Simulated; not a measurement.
# Gd2Fe2S6, r2SCAN: a self-consistent calculation at fixed positions

Program: an electronic-structure code (development build), plane waves with its own PAW datasets. The cell is a known structure type with other elements put in, at an estimated volume. It was generated, and needn't be a real material.

## Input

Lengths are in Å, energies in eV and positions fractional. Keys for the starting density, mixing and convergence are left out.

```yaml
crystal:
  lattice:
    - [3.83866525, 0.0, 0.0]
    - [1.91933263, -5.85991066, 0.0]
    - [0.0, 0.0, -8.79781491]
  atoms:
    - { symbol: Gd, position: [0.75591, 0.48818, 0.75] }
    - { symbol: Gd, position: [0.24409, 0.51182, 0.25] }
    - { symbol: Fe, position: [0.0, 0.0, 0.0] }
    - { symbol: Fe, position: [0.0, 0.0, 0.5] }
    - { symbol: S, position: [0.35875, 0.2825, 0.94321] }
    - { symbol: S, position: [0.64125, 0.7175, 0.44321] }
    - { symbol: S, position: [0.64125, 0.7175, 0.05679] }
    - { symbol: S, position: [0.35875, 0.2825, 0.55679] }
    - { symbol: S, position: [0.08305, 0.8339, 0.75] }
    - { symbol: S, position: [0.91695, 0.1661, 0.25] }
kpoints:
  mp_grid: { grid: [5, 3, 2], shift: [0.5, 0.5, 0.0] }
magnetization:
  spin_polarized: true
scf:
  occupations: { method: fermi_dirac }
hamiltonian:
  pseudopotentials: { kind: paw }
  xc: r2scan
basis:
  ecutwfc: 500
```

## Result

- Free energy: -33112.6235 eV per cell, -3311.2624 eV per atom (its zero depends on the PAW datasets)
- Energy extrapolated to zero smearing: -33112.5879 eV per cell
- Valence electrons: 104
- k-points at the start of the run: 16 (the crystal's symmetry wasn't imposed)
- Spin: collinear
- Total spin moment of the cell: about 0.0 μB

Electrons near each atom are the smooth valence density's integral over a sphere (radii in Å: Gd 1.40, Fe 1.40, S 1.32). The spheres may overlap, only waves up to 11 Å⁻¹ are summed, and the values aren't ionic charges. The spin moments are the program's own, from other spheres that don't overlap.

| Atom | Electrons | Spin moment, μB |
|---|---|---|
| Gd 1 | 15.63 | 6.98 |
| Gd 2 | 15.63 | -6.98 |
| Fe 3 | 15.07 | -3.75 |
| Fe 4 | 15.07 | 3.75 |
| S 5 | 5.38 | -0.19 |
| S 6 | 5.38 | 0.19 |
| S 7 | 5.38 | -0.17 |
| S 8 | 5.38 | 0.17 |
| S 9 | 5.44 | -0.02 |
| S 10 | 5.44 | 0.02 |

Long-wave Fourier components of the smooth valence density, as its integral over the cell times exp(-iG·r), in electrons:

| h k l | d, Å | Re | Im |
|---|---|---|---|
| 0 1 0 | 5.860 | -0.46 | 0.00 |
| 0 1 1 | 4.877 | 0.41 | 0.00 |
| 0 1 -1 | 4.877 | -0.41 | 0.00 |
| 0 0 2 | 4.399 | 3.91 | 0.00 |
| 1 1 0 | 3.648 | 22.6 | 0.00 |
| 1 0 0 | 3.648 | 22.6 | 0.00 |
| 0 1 2 | 3.518 | 42.1 | 0.00 |
| 0 1 -2 | 3.518 | 42.1 | 0.00 |
| 1 1 1 | 3.370 | 16.0 | 0.00 |
| 1 1 -1 | 3.370 | -16.0 | 0.00 |
| 1 0 1 | 3.370 | -16.0 | 0.00 |
| 1 0 -1 | 3.370 | 16.0 | 0.00 |
| 0 2 0 | 2.930 | 30.4 | 0.00 |
| 1 1 2 | 2.808 | 12.4 | 0.00 |

This state isn't known to be the ground state.
